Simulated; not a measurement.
# Rb2NaCrF6I4Be2, r2SCAN +U: a self-consistent calculation at fixed positions

Program: an electronic-structure code (development build), plane waves with its own PAW datasets. The cell is a stack of two films. It was generated, and needn't be a real material.

## Input

Lengths are in Å, energies in eV and positions fractional. Keys for the starting density, mixing and convergence are left out.

```yaml
crystal:
  lattice:
    - [5.822632, -0.078274, -0.003529]
    - [-2.98691, 5.662612, -0.07484]
    - [-0.006402, -0.143899, 11.649558]
  atoms:
    - { symbol: Rb, position: [0.455378, 0.87629, 0.144274] }
    - { symbol: Rb, position: [0.127413, 0.200936, 0.330526] }
    - { symbol: Na, position: [0.809857, 0.553277, 0.234974] }
    - { symbol: Cr, position: [0.140647, 0.222072, 0.033287] }
    - { symbol: F, position: [0.604266, 0.193296, 0.348569] }
    - { symbol: F, position: [0.968664, 0.356695, 0.121115] }
    - { symbol: F, position: [0.982107, 0.916752, 0.131498] }
    - { symbol: F, position: [0.589756, 0.740787, 0.356586] }
    - { symbol: F, position: [0.443005, 0.363828, 0.14511] }
    - { symbol: F, position: [0.155781, 0.708783, 0.326638] }
    - { symbol: I, position: [0.751968, 0.736707, 0.772125] }
    - { symbol: I, position: [0.145957, 0.344425, 0.646057] }
    - { symbol: I, position: [0.457292, 0.112742, 0.901214] }
    - { symbol: I, position: [0.437695, 0.937892, 0.490285] }
    - { symbol: Be, position: [0.365332, 0.412105, 0.838343] }
    - { symbol: Be, position: [0.494072, 0.63344, 0.558727] }
kpoints:
  mp_grid: { grid: [4, 3, 2], shift: [0.0, 0.0, 0.0] }
magnetization:
  spin_polarized: false
scf:
  occupations: { method: fermi_dirac }
  lower_state_search: "off"
hamiltonian:
  pseudopotentials: { kind: paw }
  xc: r2scan
  hubbard:
    projectors: atomic
    sites: [{ species: Cr, l: d, u: 4.09, j: 0.64 }]
basis:
  ecutwfc: 500
```

## Result

- Free energy: -46586.6196 eV per cell, -2911.6637 eV per atom (its zero depends on the PAW datasets)
- Energy extrapolated to zero smearing: -46586.5267 eV per cell
- Valence electrons: 155
- k-points at the start of the run: 14
- Spin: not polarised

Electrons near each atom are the smooth valence density's integral over a sphere (radii in Å: Rb 1.40, Na 1.40, Cr 1.40, F 0.96, I 1.40, Be 1.31). The spheres may overlap, only waves up to 11 Å⁻¹ are summed, and the values aren't ionic charges.

| Atom | Electrons |
|---|---|
| Rb 1 | 7.49 |
| Rb 2 | 7.47 |
| Na 3 | 8.51 |
| Cr 4 | 13.23 |
| F 5 | 6.69 |
| F 6 | 6.74 |
| F 7 | 6.71 |
| F 8 | 6.66 |
| F 9 | 6.72 |
| F 10 | 6.71 |
| I 11 | 15.14 |
| I 12 | 15.19 |
| I 13 | 15.18 |
| I 14 | 15.03 |
| Be 15 | 1.77 |
| Be 16 | 1.70 |

Eigenvalues of the Hubbard occupation matrices (for one spin):

- Cr 4 3d: 0.12 0.17 0.30 0.91 0.99

Long-wave Fourier components of the smooth valence density, as its integral over the cell times exp(-iG·r), in electrons:

| h k l | d, Å | Re | Im |
|---|---|---|---|
| 0 0 1 | 11.646 | 6.11 | -18.4 |
| 0 0 2 | 5.823 | -10.2 | -3.03 |
| 0 1 0 | 5.621 | 12.0 | -12.1 |
| 1 -1 0 | 5.227 | 7.26 | 3.57 |
| 0 1 -1 | 5.114 | 1.39 | -18.4 |
| 1 0 0 | 5.113 | -11.1 | -13.6 |
| 0 1 1 | 5.011 | 1.96 | -17.4 |
| 1 -1 1 | 4.788 | 11.2 | -0.08 |
| 1 -1 -1 | 4.750 | 24.4 | -26.9 |
| 1 0 -1 | 4.705 | 10.3 | 5.10 |
| 1 0 1 | 4.659 | 7.15 | -2.29 |
| 0 1 -2 | 4.098 | 37.5 | -36.5 |
| 0 1 2 | 3.993 | 11.9 | -1.81 |
| 1 -1 2 | 3.910 | 3.55 | -7.79 |

This state isn't known to be the ground state.
